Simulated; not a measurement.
# Ir4Y2, PBE: a self-consistent calculation at fixed positions

Program: an electronic-structure code (development build), plane waves with its own PAW datasets. The cell is a known structure type with other elements put in, at an estimated volume. It was generated, and needn't be a real material.

## Input

Lengths are in Å, energies in eV and positions fractional. Keys for the starting density, mixing and convergence are left out.

```yaml
crystal:
  lattice:
    - [0.0, 3.815619, 3.815619]
    - [3.815619, 0.0, 3.815619]
    - [3.815619, 3.815619, 0.0]
  atoms:
    - { symbol: Ir, position: [0.625, 0.625, 0.625] }
    - { symbol: Ir, position: [0.125, 0.625, 0.625] }
    - { symbol: Ir, position: [0.625, 0.625, 0.125] }
    - { symbol: Ir, position: [0.625, 0.125, 0.625] }
    - { symbol: "Y", position: [0.0, 0.0, 0.0] }
    - { symbol: "Y", position: [0.25, 0.25, 0.25] }
kpoints:
  mp_grid: { grid: [4, 4, 4], shift: [0.0, 0.0, 0.0] }
magnetization:
  spin_polarized: false
scf:
  occupations: { method: fermi_dirac, width: 0.0336 }
  lower_state_search: "off"
hamiltonian:
  pseudopotentials: { kind: paw }
  xc: pbe
basis:
  ecutwfc: 420
```

## Result

- Free energy: -55443.3475 eV per cell, -9240.5579 eV per atom (its zero depends on the PAW datasets)
- Energy extrapolated to zero smearing: -55443.3363 eV per cell
- Valence electrons: 90
- k-points at the start of the run: 8
- Spin: not polarised

Electrons near each atom are the smooth valence density's integral over a sphere (radii in Å: Ir 1.40, Y 1.40). The spheres may overlap, only waves up to 11 Å⁻¹ are summed, and the values aren't ionic charges.

| Atom | Electrons |
|---|---|
| Ir 1 | 16.05 |
| Ir 2 | 16.05 |
| Ir 3 | 16.05 |
| Ir 4 | 16.05 |
| Y 5 | 8.92 |
| Y 6 | 8.92 |

Long-wave Fourier components of the smooth valence density, as its integral over the cell times exp(-iG·r), in electrons:

| h k l | d, Å | Re | Im |
|---|---|---|---|
| 0 1 0 | 4.406 | -11.1 | 11.1 |
| 1 0 0 | 4.406 | -11.1 | 11.1 |
| 0 0 1 | 4.406 | -11.1 | 11.1 |
| 1 1 1 | 4.406 | -11.1 | -11.1 |
| 1 -1 0 | 2.698 | 9.01 | 0.00 |
| 0 1 -1 | 2.698 | 9.01 | 0.00 |
| 1 0 -1 | 2.698 | 9.01 | 0.00 |
| 1 2 1 | 2.698 | 9.01 | 0.00 |
| 2 1 1 | 2.698 | 9.01 | 0.00 |
| 1 1 2 | 2.698 | 9.01 | 0.00 |
| 0 2 1 | 2.301 | 13.8 | 13.8 |
| 1 1 -1 | 2.301 | 13.8 | -13.8 |
| 1 2 0 | 2.301 | 13.8 | 13.8 |
| 1 -1 1 | 2.301 | 13.8 | -13.8 |

This state isn't known to be the ground state.
